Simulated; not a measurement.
# H4PtNa2, r2SCAN: a self-consistent calculation at fixed positions

Program: an electronic-structure code (development build), plane waves with its own PAW datasets. The cell matches entry 8104240 of the Crystallography Open Database, at 1.020 times its volume per atom.

## Input

Lengths are in Å, energies in eV and positions fractional. Keys for the starting density, mixing and convergence are left out.

```yaml
crystal:
  lattice:
    - [-2.65279, 2.65279, 3.422955]
    - [2.65279, -2.65279, 3.422955]
    - [2.65279, 2.65279, -3.422955]
  atoms:
    - { symbol: H, position: [0.214, 0.214, 0.428] }
    - { symbol: H, position: [0.214, 0.786, 0.0] }
    - { symbol: H, position: [0.786, 0.786, 0.572] }
    - { symbol: H, position: [0.786, 0.214, 0.0] }
    - { symbol: Pt, position: [0.0, 0.0, 0.0] }
    - { symbol: Na, position: [0.75, 0.25, 0.5] }
    - { symbol: Na, position: [0.25, 0.75, 0.5] }
kpoints:
  mp_grid: { grid: [4, 4, 5], shift: [0.0, 0.0, 0.0] }
magnetization:
  spin_polarized: false
scf:
  occupations: { method: fermi_dirac }
  lower_state_search: "off"
hamiltonian:
  pseudopotentials: { kind: paw }
  xc: r2scan
basis:
  ecutwfc: 500
```

## Result

- Free energy: -15580.8460 eV per cell, -2225.8351 eV per atom (its zero depends on the PAW datasets)
- Energy extrapolated to zero smearing: -15580.8460 eV per cell
- Valence electrons: 40
- k-points at the start of the run: 27
- Spin: not polarised

Electrons near each atom are the smooth valence density's integral over a sphere (radii in Å: H 0.66, Pt 1.40, Na 1.40). The spheres may overlap, only waves up to 11 Å⁻¹ are summed, and the values aren't ionic charges.

| Atom | Electrons |
|---|---|
| H 1 | 0.74 |
| H 2 | 0.74 |
| H 3 | 0.74 |
| H 4 | 0.74 |
| Pt 5 | 17.52 |
| Na 6 | 8.23 |
| Na 7 | 8.23 |

Long-wave Fourier components of the smooth valence density, as the integral over the cell of the density times exp(-iG·r), in electrons:

| h k l | d, Å | Re | Im |
|---|---|---|---|
| 1 0 0 | 4.194 | 14.6 | 0.00 |
| 1 0 -1 | 4.194 | 14.6 | 0.00 |
| 0 1 0 | 4.194 | 14.6 | 0.00 |
| 0 1 -1 | 4.194 | 14.6 | 0.00 |
| 0 0 1 | 3.752 | -1.33 | 0.00 |
| 1 -1 0 | 3.752 | -1.33 | 0.00 |
| 1 1 -1 | 3.423 | 1.29 | 0.00 |
| 1 -1 1 | 2.653 | 19.9 | 0.00 |
| 1 -1 -1 | 2.653 | 19.9 | 0.00 |
| 0 2 -1 | 2.529 | 21.4 | 0.00 |
| 1 1 0 | 2.529 | 21.4 | 0.00 |
| 1 1 -2 | 2.529 | 21.4 | 0.00 |
| 2 0 -1 | 2.529 | 21.4 | 0.00 |
| 0 1 -2 | 2.242 | 7.14 | 0.00 |

This state isn't known to be the ground state.
